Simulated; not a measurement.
# Tb3Ge4Cu4, PBE: a self-consistent calculation at fixed positions

Program: an electronic-structure code (development build), plane waves with its own PAW datasets. The cell matches entry 1532674 of the Crystallography Open Database, at 0.995 times its volume per atom.

## Input

Lengths are in Å, energies in eV and positions fractional. Keys for the starting density, mixing and convergence are left out.

```yaml
crystal:
  lattice:
    - [0.0, 0.0, 4.190647]
    - [0.0, -6.62402, 0.0]
    - [6.954632, 3.31201, -2.095324]
  atoms:
    - { symbol: Tb, position: [0.1309, 0.1309, 0.2618] }
    - { symbol: Tb, position: [0.8691, 0.8691, 0.7382] }
    - { symbol: Tb, position: [0.0, 0.5, 0.0] }
    - { symbol: Ge, position: [0.2158, 0.7158, 0.4316] }
    - { symbol: Ge, position: [0.7842, 0.2842, 0.5684] }
    - { symbol: Cu, position: [0.3294, 0.1424, 0.6588] }
    - { symbol: Cu, position: [0.6706, 0.8576, 0.3412] }
    - { symbol: Cu, position: [0.3294, 0.5164, 0.6588] }
    - { symbol: Cu, position: [0.6706, 0.4836, 0.3412] }
    - { symbol: Ge, position: [0.5, 0.807, 0.0] }
    - { symbol: Ge, position: [0.5, 0.193, 0.0] }
kpoints:
  mp_grid: { grid: [5, 3, 3], shift: [0.5, 0.0, 0.5] }
magnetization:
  spin_polarized: false
scf:
  occupations: { method: fermi_dirac }
  lower_state_search: "off"
hamiltonian:
  pseudopotentials: { kind: paw }
  xc: pbe
basis:
  ecutwfc: 420
```

## Result

- Free energy: -73502.8791 eV per cell, -6682.0799 eV per atom (its zero depends on the PAW datasets)
- Energy extrapolated to zero smearing: -73501.6284 eV per cell
- Valence electrons: 189
- k-points at the start of the run: 16
- Spin: not polarised

Electrons near each atom are the smooth valence density's integral over a sphere (radii in Å: Tb 1.40, Ge 1.40, Cu 1.40). The spheres may overlap, only waves up to 11 Å⁻¹ are summed, and the values aren't ionic charges.

| Atom | Electrons |
|---|---|
| Tb 1 | 16.91 |
| Tb 2 | 16.91 |
| Tb 3 | 16.86 |
| Ge 4 | 13.23 |
| Ge 5 | 13.23 |
| Cu 6 | 18.75 |
| Cu 7 | 18.75 |
| Cu 8 | 18.75 |
| Cu 9 | 18.75 |
| Ge 10 | 13.22 |
| Ge 11 | 13.22 |

Long-wave Fourier components of the smooth valence density, as its integral over the cell times exp(-iG·r), in electrons:

| h k l | d, Å | Re | Im |
|---|---|---|---|
| 0 0 1 | 6.955 | -22.1 | 0.00 |
| 0 1 0 | 5.981 | -3.62 | 0.00 |
| 0 1 -1 | 5.981 | -3.62 | 0.00 |
| 1 0 0 | 4.013 | -15.5 | 0.00 |
| 1 0 -1 | 4.013 | -15.5 | 0.00 |
| 0 1 1 | 3.798 | 10.4 | 0.00 |
| 0 1 -2 | 3.798 | 10.4 | 0.00 |
| 1 1 -1 | 3.541 | 8.48 | 0.00 |
| 1 -1 0 | 3.541 | 8.48 | 0.00 |
| 0 0 2 | 3.477 | -3.45 | 0.00 |
| 0 2 -1 | 3.312 | -0.20 | 0.00 |
| 1 1 0 | 3.156 | -15.2 | 0.00 |
| 1 -1 1 | 3.156 | -15.2 | 0.00 |
| 1 -1 -1 | 3.156 | -15.2 | 0.00 |

This state isn't known to be the ground state.
